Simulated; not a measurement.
# CH3, ωPBEh: a self-consistent calculation at fixed positions

Program: an electronic-structure code (development build), plane waves with its own PAW datasets. The system is an isolated atom, molecule or cluster in a periodic box.

## Input

Lengths are in Å, energies in eV and positions fractional. Keys for the starting density, mixing and convergence are left out.

```yaml
crystal:
  lattice:
    - [11.465585, 0.0, 0.0]
    - [0.0, 10.814641, 0.0]
    - [0.0, 0.0, 11.204373]
  atoms:
    - { symbol: C, position: [0.485817741, 0.470104497, 0.471584156], spin: 1.0 }
    - { symbol: H, position: [0.573110952, 0.492013423, 0.45379927], spin: 0.0 }
    - { symbol: H, position: [0.47201455, 0.461505459, 0.564575249], spin: 0.0 }
    - { symbol: H, position: [0.426889048, 0.538494541, 0.435424751], spin: 0.0 }
kpoints:
  mp_grid: { grid: [1, 1, 1], shift: [0, 0, 0] }
magnetization:
  spin_polarized: true
scf:
  occupations: { method: fermi_dirac, width: 0.0855 }
hamiltonian:
  pseudopotentials: { kind: paw }
  xc: wpbeh
basis:
  ecutwfc: 420
```

## Result

- Free energy: -297.4121 eV per cell, -74.3530 eV per atom (its zero depends on the PAW datasets)
- Valence electrons: 7
- k-points at the start of the run: 1
- Spin: collinear
- Total spin moment of the cell: about 1.0 μB

Electrons near each atom are the smooth valence density's integral over a sphere (radii in Å: C 1.06, H 0.66). The spheres may overlap, only waves up to 11 Å⁻¹ are summed, and the values aren't ionic charges. The spin moments are the program's own, from other spheres that don't overlap.

| Atom | Electrons | Spin moment, μB |
|---|---|---|
| C 1 | 4.28 | 0.16 |
| H 2 | 0.93 | 0.00 |
| H 3 | 0.91 | 0.00 |
| H 4 | 0.88 | 0.00 |

Long-wave Fourier components of the smooth valence density, as its integral over the cell times exp(-iG·r), in electrons:

| h k l | d, Å | Re | Im |
|---|---|---|---|
| 1 0 0 | 11.466 | -6.54 | -0.52 |
| 0 0 1 | 11.204 | -6.49 | -0.98 |
| 0 1 0 | 10.815 | -6.59 | -0.82 |
| 1 0 1 | 8.013 | 6.03 | 1.36 |
| 1 0 -1 | 8.013 | 6.12 | -0.42 |
| 1 1 0 | 7.867 | 6.16 | 1.27 |
| 1 -1 0 | 7.867 | 6.16 | -0.31 |
| 0 1 1 | 7.781 | 6.13 | 1.69 |
| 0 1 -1 | 7.781 | 6.11 | -0.16 |
| 1 1 1 | 6.439 | -5.69 | -2.05 |
| 1 1 -1 | 6.439 | -5.76 | -0.29 |
| 1 -1 1 | 6.439 | -5.67 | -0.49 |
| 1 -1 -1 | 6.439 | -5.77 | 1.11 |
| 2 0 0 | 5.733 | 5.33 | 0.92 |

This state isn't known to be the ground state.
